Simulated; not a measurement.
# Mo2Co4, HSE06: a self-consistent calculation at fixed positions

Program: an electronic-structure code (development build), plane waves with its own PAW datasets. The cell is a known structure type with other elements put in, at an estimated volume. It was generated, and needn't be a real material.

## Input

Lengths are in Å, energies in eV and positions fractional. Keys for the starting density, mixing and convergence are left out.

```yaml
crystal:
  lattice:
    - [0.0, 3.289401, 3.289401]
    - [3.289401, 0.0, 3.289401]
    - [3.289401, 3.289401, 0.0]
  atoms:
    - { symbol: Mo, position: [0.0, 0.0, 0.0] }
    - { symbol: Mo, position: [0.25, 0.25, 0.25] }
    - { symbol: Co, position: [0.625, 0.625, 0.625] }
    - { symbol: Co, position: [0.125, 0.625, 0.625] }
    - { symbol: Co, position: [0.625, 0.625, 0.125] }
    - { symbol: Co, position: [0.625, 0.125, 0.625] }
kpoints:
  mp_grid: { grid: [3, 3, 3], shift: [0, 0, 0] }
magnetization:
  spin_polarized: false
scf:
  occupations: { method: fermi_dirac }
hamiltonian:
  pseudopotentials: { kind: paw }
  xc: hse06
basis:
  ecutwfc: 420
```

## Result

The hybrid ran on the mesh above. Its free energy and density were then corrected to a 5×5×5 mesh, by adding the change that a PBE run showed between the two meshes.

- Free energy: -30408.0367 eV per cell, -5068.0061 eV per atom (its zero depends on the PAW datasets)
- Valence electrons: 96
- k-points at the start of the run: 4
- Spin: not polarised

Electrons near each atom are the smooth valence density's integral over a sphere (radii in Å: Mo 1.40, Co 1.39). The spheres may overlap, only waves up to 11 Å⁻¹ are summed, and the values aren't ionic charges.

| Atom | Electrons |
|---|---|
| Mo 1 | 12.60 |
| Mo 2 | 12.60 |
| Co 3 | 17.39 |
| Co 4 | 17.39 |
| Co 5 | 17.39 |
| Co 6 | 17.39 |

Long-wave Fourier components of the smooth valence density, as its integral over the cell times exp(-iG·r), in electrons:

| h k l | d, Å | Re | Im |
|---|---|---|---|
| 0 0 1 | 3.798 | -10.4 | 10.4 |
| 0 1 0 | 3.798 | -10.4 | 10.4 |
| 1 0 0 | 3.798 | -10.4 | 10.4 |
| 1 1 1 | 3.798 | -10.4 | -10.4 |
| 0 1 -1 | 2.326 | 10.9 | 0.00 |
| 1 0 -1 | 2.326 | 10.9 | 0.00 |
| 1 1 2 | 2.326 | 10.9 | 0.00 |
| 1 2 1 | 2.326 | 10.9 | 0.00 |
| 1 -1 0 | 2.326 | 10.9 | 0.00 |
| 2 1 1 | 2.326 | 10.9 | 0.00 |
| 0 1 2 | 1.984 | 17.6 | 17.6 |
| 0 2 1 | 1.984 | 17.6 | 17.6 |
| 1 0 2 | 1.984 | 17.6 | 17.6 |
| 1 2 2 | 1.984 | 17.6 | -17.6 |

This state isn't known to be the ground state.
